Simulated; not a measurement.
# Er3In3Rh3, a composed functional: a self-consistent calculation at fixed positions

Program: an electronic-structure code (development build), plane waves with its own PAW datasets. The cell is strained, with displaced atoms. It was generated, and needn't be a real material.

## Input

Lengths are in Å, energies in eV and positions fractional. Keys for the starting density, mixing and convergence are left out.

```yaml
crystal:
  lattice:
    - [7.517417, 0.020603, 0.095048]
    - [-3.740866, 6.648505, -0.172058]
    - [0.048881, -0.073952, 4.021549]
  atoms:
    - { symbol: Er, position: [0.599704, 0.05032, 0.471753] }
    - { symbol: Er, position: [0.460393, 0.418611, 0.45252] }
    - { symbol: Er, position: [0.031839, 0.591119, 0.524147] }
    - { symbol: In, position: [0.221465, 0.949593, 0.966938] }
    - { symbol: In, position: [0.814534, 0.703057, 0.942607] }
    - { symbol: In, position: [0.003548, 0.264706, 0.042287] }
    - { symbol: Rh, position: [0.015804, 0.032713, 0.47401] }
    - { symbol: Rh, position: [0.38335, 0.702491, 0.054879] }
    - { symbol: Rh, position: [0.699416, 0.337489, 0.038912] }
kpoints:
  mp_grid: { grid: [3, 3, 5], shift: [0.5, 0.0, 0.0] }
magnetization:
  spin_polarized: false
scf:
  occupations: { method: fermi_dirac }
  lower_state_search: "off"
hamiltonian:
  pseudopotentials: { kind: paw }
  xc: { exchange: slater, correlation: vwn5 }
basis:
  ecutwfc: 420
```

## Result

- Free energy: -70801.6731 eV per cell, -7866.8526 eV per atom (its zero depends on the PAW datasets)
- Energy extrapolated to zero smearing: -70800.8121 eV per cell
- Valence electrons: 156
- k-points at the start of the run: 23
- Spin: not polarised

Electrons near each atom are the smooth valence density's integral over a sphere (radii in Å: Er 1.40, In 1.40, Rh 1.40). The spheres may overlap, only waves up to 11 Å⁻¹ are summed, and the values aren't ionic charges.

| Atom | Electrons |
|---|---|
| Er 1 | 20.09 |
| Er 2 | 20.02 |
| Er 3 | 20.13 |
| In 4 | 11.66 |
| In 5 | 11.72 |
| In 6 | 11.67 |
| Rh 7 | 16.20 |
| Rh 8 | 16.11 |
| Rh 9 | 16.47 |

Long-wave Fourier components of the smooth valence density, as its integral over the cell times exp(-iG·r), in electrons:

| h k l | d, Å | Re | Im |
|---|---|---|---|
| 0 1 0 | 6.655 | -6.13 | -3.55 |
| 1 0 0 | 6.562 | 1.20 | 4.58 |
| 1 -1 0 | 6.527 | -13.0 | -9.68 |
| 0 0 1 | 4.019 | -10.8 | -12.4 |
| 1 1 0 | 3.831 | 20.1 | 7.20 |
| 1 -2 0 | 3.811 | -2.00 | 14.2 |
| 2 -1 0 | 3.758 | 11.6 | -12.9 |
| 0 1 -1 | 3.498 | 4.53 | 7.93 |
| 1 -1 1 | 3.485 | 3.21 | -0.41 |
| 1 0 1 | 3.432 | 0.73 | 11.6 |
| 1 0 -1 | 3.422 | 1.23 | -9.02 |
| 0 1 1 | 3.385 | -13.5 | 10.1 |
| 1 -1 -1 | 3.363 | -12.7 | 0.03 |
| 0 2 0 | 3.328 | 14.4 | -9.09 |

This state isn't known to be the ground state.
